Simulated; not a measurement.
# F6Rb2Co, LDA +U: a self-consistent calculation at fixed positions

Program: an electronic-structure code (development build), plane waves with its own PAW datasets. The cell matches entry 1532030 of the Crystallography Open Database, at 1.010 times its volume per atom.

## Input

Lengths are in Å, energies in eV and positions fractional. Keys for the starting density, mixing and convergence are left out.

```yaml
crystal:
  lattice:
    - [0.0, 4.244152, 4.244152]
    - [4.244152, 0.0, 4.244152]
    - [4.244152, 4.244152, 0.0]
  atoms:
    - { symbol: F, position: [0.805, 0.195, 0.195] }
    - { symbol: F, position: [0.195, 0.805, 0.195] }
    - { symbol: F, position: [0.195, 0.805, 0.805] }
    - { symbol: F, position: [0.805, 0.195, 0.805] }
    - { symbol: F, position: [0.195, 0.195, 0.805] }
    - { symbol: F, position: [0.805, 0.805, 0.195] }
    - { symbol: Rb, position: [0.25, 0.25, 0.25] }
    - { symbol: Rb, position: [0.75, 0.75, 0.75] }
    - { symbol: Co, position: [0.0, 0.0, 0.0] }
kpoints:
  mp_grid: { grid: [4, 4, 4], shift: [0.0, 0.0, 0.0] }
magnetization:
  spin_polarized: true
  magnetic_field: -9.04
scf:
  occupations: { method: methfessel_paxton, width: 0.0275 }
hamiltonian:
  pseudopotentials: { kind: paw }
  xc: lda
  hubbard:
    projectors: all-electron-ortho-atomic
    sites: [{ species: Co, l: d, u_eff: 2.84 }]
basis:
  ecutwfc: 420
```

## Result

- Free energy: -16167.6757 eV per cell, -1796.4084 eV per atom (its zero depends on the PAW datasets)
- Energy extrapolated to zero smearing: -16167.6757 eV per cell
- Valence electrons: 77
- k-points at the start of the run: 36 (the crystal's symmetry wasn't imposed)
- Spin: collinear
- Total spin moment of the cell: about -1.0 μB

Electrons near each atom are the smooth valence density's integral over a sphere (radii in Å: F 0.96, Rb 1.40, Co 1.39). The spheres may overlap, only waves up to 11 Å⁻¹ are summed, and the values aren't ionic charges. The spin moments are the program's own, from other spheres that don't overlap.

| Atom | Electrons | Spin moment, μB |
|---|---|---|
| F 1 | 6.79 | -0.02 |
| F 2 | 6.79 | -0.02 |
| F 3 | 6.79 | -0.02 |
| F 4 | 6.79 | -0.02 |
| F 5 | 6.79 | -0.02 |
| F 6 | 6.79 | -0.02 |
| Rb 7 | 7.45 | 0.00 |
| Rb 8 | 7.45 | 0.00 |
| Co 9 | 21.94 | -0.73 |

Eigenvalues of the Hubbard occupation matrices (spin up; spin down):

- Co 9 3d: 0.28 0.41 0.41 0.99 0.99; 0.45 0.45 0.99 0.99 0.99

Long-wave Fourier components of the smooth valence density, as its integral over the cell times exp(-iG·r), in electrons:

| h k l | d, Å | Re | Im |
|---|---|---|---|
| 0 0 1 | 4.901 | 27.7 | 0.00 |
| 0 1 0 | 4.901 | 27.7 | 0.00 |
| 1 0 0 | 4.901 | 27.7 | 0.00 |
| 1 1 1 | 4.901 | 27.7 | 0.00 |
| 0 1 1 | 4.244 | 17.7 | 0.00 |
| 1 0 1 | 4.244 | 17.7 | 0.00 |
| 1 1 0 | 4.244 | 17.7 | 0.00 |
| 1 1 2 | 3.001 | 14.6 | 0.00 |
| 1 2 1 | 3.001 | 14.7 | 0.00 |
| 1 -1 0 | 3.001 | 14.7 | 0.00 |
| 2 1 1 | 3.001 | 14.6 | 0.00 |
| 0 1 -1 | 3.001 | 14.7 | 0.00 |
| 1 0 -1 | 3.001 | 14.6 | 0.00 |
| 0 1 2 | 2.559 | 9.37 | 0.00 |

This state isn't known to be the ground state.
